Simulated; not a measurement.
# Ni4P4Se4, PBE: a self-consistent calculation at fixed positions

Program: an electronic-structure code (development build), plane waves with its own PAW datasets. The cell is a known structure type with other elements put in, then strained and with its atoms displaced. It was generated, and needn't be a real material.

## Input

Lengths are in Å, energies in eV and positions fractional. Keys for the starting density, mixing and convergence are left out.

```yaml
crystal:
  lattice:
    - [5.580779, 0.056704, 0.092545]
    - [0.056704, 5.612799, 0.162348]
    - [0.092545, 0.162348, 5.781172]
  atoms:
    - { symbol: Ni, position: [0.000229, 0.013441, 0.998787] }
    - { symbol: Ni, position: [0.508533, 0.014219, 0.49797] }
    - { symbol: Ni, position: [0.505353, 0.499288, 0.99953] }
    - { symbol: Ni, position: [0.995906, 0.492759, 0.500485] }
    - { symbol: P, position: [0.63879, 0.619196, 0.614881] }
    - { symbol: P, position: [0.88264, 0.367967, 0.104409] }
    - { symbol: P, position: [0.124816, 0.882106, 0.361039] }
    - { symbol: P, position: [0.390238, 0.123357, 0.863533] }
    - { symbol: Se, position: [0.384734, 0.374988, 0.375293] }
    - { symbol: Se, position: [0.128771, 0.597745, 0.884293] }
    - { symbol: Se, position: [0.872597, 0.129543, 0.618974] }
    - { symbol: Se, position: [0.624322, 0.881894, 0.120422] }
kpoints:
  mp_grid: { grid: [3, 3, 3], shift: [0.5, 0.0, 0.0] }
magnetization:
  spin_polarized: false
scf:
  occupations: { method: fermi_dirac }
  lower_state_search: "off"
hamiltonian:
  pseudopotentials: { kind: paw }
  xc: pbe
basis:
  ecutwfc: 420
```

## Result

- Free energy: -48260.3708 eV per cell, -4021.6976 eV per atom (its zero depends on the PAW datasets)
- Energy extrapolated to zero smearing: -48260.2715 eV per cell
- Valence electrons: 156
- k-points at the start of the run: 14
- Spin: not polarised

Electrons near each atom are the smooth valence density's integral over a sphere (radii in Å: Ni 1.38, P 1.39, Se 1.40). The spheres may overlap, only waves up to 11 Å⁻¹ are summed, and the values aren't ionic charges.

| Atom | Electrons |
|---|---|
| Ni 1 | 18.14 |
| Ni 2 | 18.20 |
| Ni 3 | 18.12 |
| Ni 4 | 18.14 |
| P 5 | 4.56 |
| P 6 | 4.76 |
| P 7 | 4.45 |
| P 8 | 4.56 |
| Se 9 | 15.27 |
| Se 10 | 15.27 |
| Se 11 | 15.26 |
| Se 12 | 15.20 |

Long-wave Fourier components of the smooth valence density, as its integral over the cell times exp(-iG·r), in electrons:

| h k l | d, Å | Re | Im |
|---|---|---|---|
| 0 0 1 | 5.772 | 0.66 | -0.52 |
| 0 1 0 | 5.605 | -1.36 | -6.54 |
| 1 0 0 | 5.578 | -0.86 | 2.68 |
| 0 1 1 | 4.140 | 0.39 | 18.4 |
| 1 0 1 | 4.076 | 0.24 | 17.5 |
| 1 1 0 | 3.992 | -1.08 | 19.2 |
| 1 0 -1 | 3.949 | 0.82 | -21.0 |
| 1 -1 0 | 3.917 | -1.15 | 21.5 |
| 0 1 -1 | 3.912 | -2.27 | 21.2 |
| 1 1 1 | 3.384 | 36.6 | 9.40 |
| 1 -1 -1 | 3.267 | 38.4 | 16.1 |
| 1 -1 1 | 3.216 | 35.0 | -9.51 |
| 1 1 -1 | 3.191 | 34.3 | -12.8 |
| 0 0 2 | 2.886 | 56.2 | 0.51 |

This state isn't known to be the ground state.
